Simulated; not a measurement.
# Cs2InAgBe6, r2SCAN: a self-consistent calculation at fixed positions

Program: an electronic-structure code (development build), plane waves with its own PAW datasets. The cell is a known structure type with other elements put in, at an estimated volume. It was generated, and needn't be a real material.

## Input

Lengths are in Å, energies in eV and positions fractional. Keys for the starting density, mixing and convergence are left out.

```yaml
crystal:
  lattice:
    - [0.0, 4.509862, 4.509862]
    - [4.509862, 0.0, 4.509862]
    - [4.509862, 4.509862, 0.0]
  atoms:
    - { symbol: Cs, position: [0.25, 0.25, 0.25] }
    - { symbol: Cs, position: [0.75, 0.75, 0.75] }
    - { symbol: In, position: [0.0, 0.0, 0.0] }
    - { symbol: Ag, position: [0.5, 0.5, 0.5] }
    - { symbol: Be, position: [0.76021, 0.23979, 0.23979] }
    - { symbol: Be, position: [0.23979, 0.76021, 0.23979] }
    - { symbol: Be, position: [0.23979, 0.76021, 0.76021] }
    - { symbol: Be, position: [0.76021, 0.23979, 0.76021] }
    - { symbol: Be, position: [0.23979, 0.23979, 0.76021] }
    - { symbol: Be, position: [0.76021, 0.76021, 0.23979] }
kpoints:
  mp_grid: { grid: [4, 4, 4], shift: [0.0, 0.0, 0.0] }
magnetization:
  spin_polarized: false
scf:
  occupations: { method: fermi_dirac }
  lower_state_search: "off"
hamiltonian:
  pseudopotentials: { kind: paw }
  xc: r2scan
basis:
  ecutwfc: 500
```

## Result

- Free energy: -25135.4157 eV per cell, -2513.5416 eV per atom (its zero depends on the PAW datasets)
- Energy extrapolated to zero smearing: -25135.3385 eV per cell
- Valence electrons: 62
- k-points at the start of the run: 8
- Spin: not polarised

Electrons near each atom are the smooth valence density's integral over a sphere (radii in Å: Cs 1.40, In 1.40, Ag 1.40, Be 1.31). The spheres may overlap, only waves up to 11 Å⁻¹ are summed, and the values aren't ionic charges.

| Atom | Electrons |
|---|---|
| Cs 1 | 6.79 |
| Cs 2 | 6.79 |
| In 3 | 12.44 |
| Ag 4 | 18.41 |
| Be 5 | 1.76 |
| Be 6 | 1.76 |
| Be 7 | 1.76 |
| Be 8 | 1.76 |
| Be 9 | 1.76 |
| Be 10 | 1.76 |

Long-wave Fourier components of the smooth valence density, as its integral over the cell times exp(-iG·r), in electrons:

| h k l | d, Å | Re | Im |
|---|---|---|---|
| 0 0 1 | 5.207 | -5.44 | 0.00 |
| 0 1 0 | 5.207 | -5.44 | 0.00 |
| 1 0 0 | 5.207 | -5.44 | 0.00 |
| 1 1 1 | 5.207 | -5.44 | 0.00 |
| 0 1 1 | 4.510 | 17.4 | 0.00 |
| 1 0 1 | 4.510 | 17.4 | 0.00 |
| 1 1 0 | 4.510 | 17.4 | 0.00 |
| 0 1 -1 | 3.189 | 26.7 | 0.00 |
| 1 0 -1 | 3.189 | 26.7 | 0.00 |
| 1 1 2 | 3.189 | 26.7 | 0.00 |
| 1 -1 0 | 3.189 | 26.7 | 0.00 |
| 1 2 1 | 3.189 | 26.7 | 0.00 |
| 2 1 1 | 3.189 | 26.7 | 0.00 |
| 0 1 2 | 2.720 | -4.63 | 0.00 |

This state isn't known to be the ground state.
